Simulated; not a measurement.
# Au2N2Sr4Sb2In2, a composed functional: a self-consistent calculation at fixed positions

Program: an electronic-structure code (development build), plane waves with its own PAW datasets. The cell is a stack of two films. It was generated, and needn't be a real material.

## Input

Lengths are in Å, energies in eV and positions fractional. Keys for the starting density, mixing and convergence are left out.

```yaml
crystal:
  lattice:
    - [3.374938, 0.065728, 0.003351]
    - [-0.101676, -5.176566, 0.075275]
    - [0.015893, -0.230769, 15.902309]
  atoms:
    - { symbol: Au, position: [0.336724, 0.056904, 0.506889] }
    - { symbol: Au, position: [0.347799, 0.57495, 0.588041] }
    - { symbol: "N", position: [0.957432, 0.034564, 0.167725] }
    - { symbol: "N", position: [0.325785, 0.502077, 0.301771] }
    - { symbol: Sr, position: [0.434048, 0.052494, 0.260909] }
    - { symbol: Sr, position: [0.878058, 0.549502, 0.195227] }
    - { symbol: Sr, position: [0.419397, 0.075607, 0.036982] }
    - { symbol: Sr, position: [0.960175, 0.566545, 0.425156] }
    - { symbol: Sb, position: [0.813515, 0.757422, 0.886579] }
    - { symbol: Sb, position: [0.535813, 0.230968, 0.737773] }
    - { symbol: In, position: [0.673127, 0.211044, 0.885685] }
    - { symbol: In, position: [0.705754, 0.737509, 0.731851] }
kpoints:
  mp_grid: { grid: [5, 4, 2], shift: [0.5, 0.5, 0.0] }
magnetization:
  spin_polarized: false
scf:
  occupations: { method: gaussian, width: 0.2011 }
  lower_state_search: "off"
hamiltonian:
  pseudopotentials: { kind: paw }
  xc: { exchange: { slater: 0.19, pbe: 0.81 }, correlation: pbe }
basis:
  ecutwfc: 420
```

## Result

- Free energy: -64993.4395 eV per cell, -5416.1200 eV per atom (its zero depends on the PAW datasets)
- Energy extrapolated to zero smearing: -64993.3878 eV per cell
- Valence electrons: 144
- k-points at the start of the run: 20
- Spin: not polarised

Electrons near each atom are the smooth valence density's integral over a sphere (radii in Å: Au 1.40, N 1.02, Sr 1.40, Sb 1.40, In 1.40). The spheres may overlap, only waves up to 11 Å⁻¹ are summed, and the values aren't ionic charges.

| Atom | Electrons |
|---|---|
| Au 1 | 17.73 |
| Au 2 | 17.81 |
| N 3 | 4.78 |
| N 4 | 4.73 |
| Sr 5 | 8.45 |
| Sr 6 | 8.34 |
| Sr 7 | 8.23 |
| Sr 8 | 8.19 |
| Sb 9 | 13.43 |
| Sb 10 | 13.38 |
| In 11 | 12.06 |
| In 12 | 11.77 |

Long-wave Fourier components of the smooth valence density, as its integral over the cell times exp(-iG·r), in electrons:

| h k l | d, Å | Re | Im |
|---|---|---|---|
| 0 0 1 | 15.897 | -12.2 | 21.4 |
| 0 0 2 | 7.949 | -4.83 | 0.78 |
| 0 0 3 | 5.299 | -22.0 | 17.4 |
| 0 1 0 | 5.172 | 4.23 | 0.50 |
| 0 1 1 | 4.961 | 8.88 | -7.15 |
| 0 1 -1 | 4.877 | 16.0 | -2.11 |
| 0 1 2 | 4.394 | 11.0 | 4.17 |
| 0 1 -2 | 4.279 | 7.93 | -4.49 |
| 0 0 4 | 3.974 | 13.0 | 4.15 |
| 0 1 3 | 3.756 | -19.5 | -5.02 |
| 0 1 -3 | 3.648 | -4.80 | 8.39 |
| 1 0 0 | 3.373 | -24.5 | 2.84 |
| 1 0 1 | 3.301 | -6.78 | 12.9 |
| 1 0 -1 | 3.298 | 24.5 | 47.4 |

This state isn't known to be the ground state.
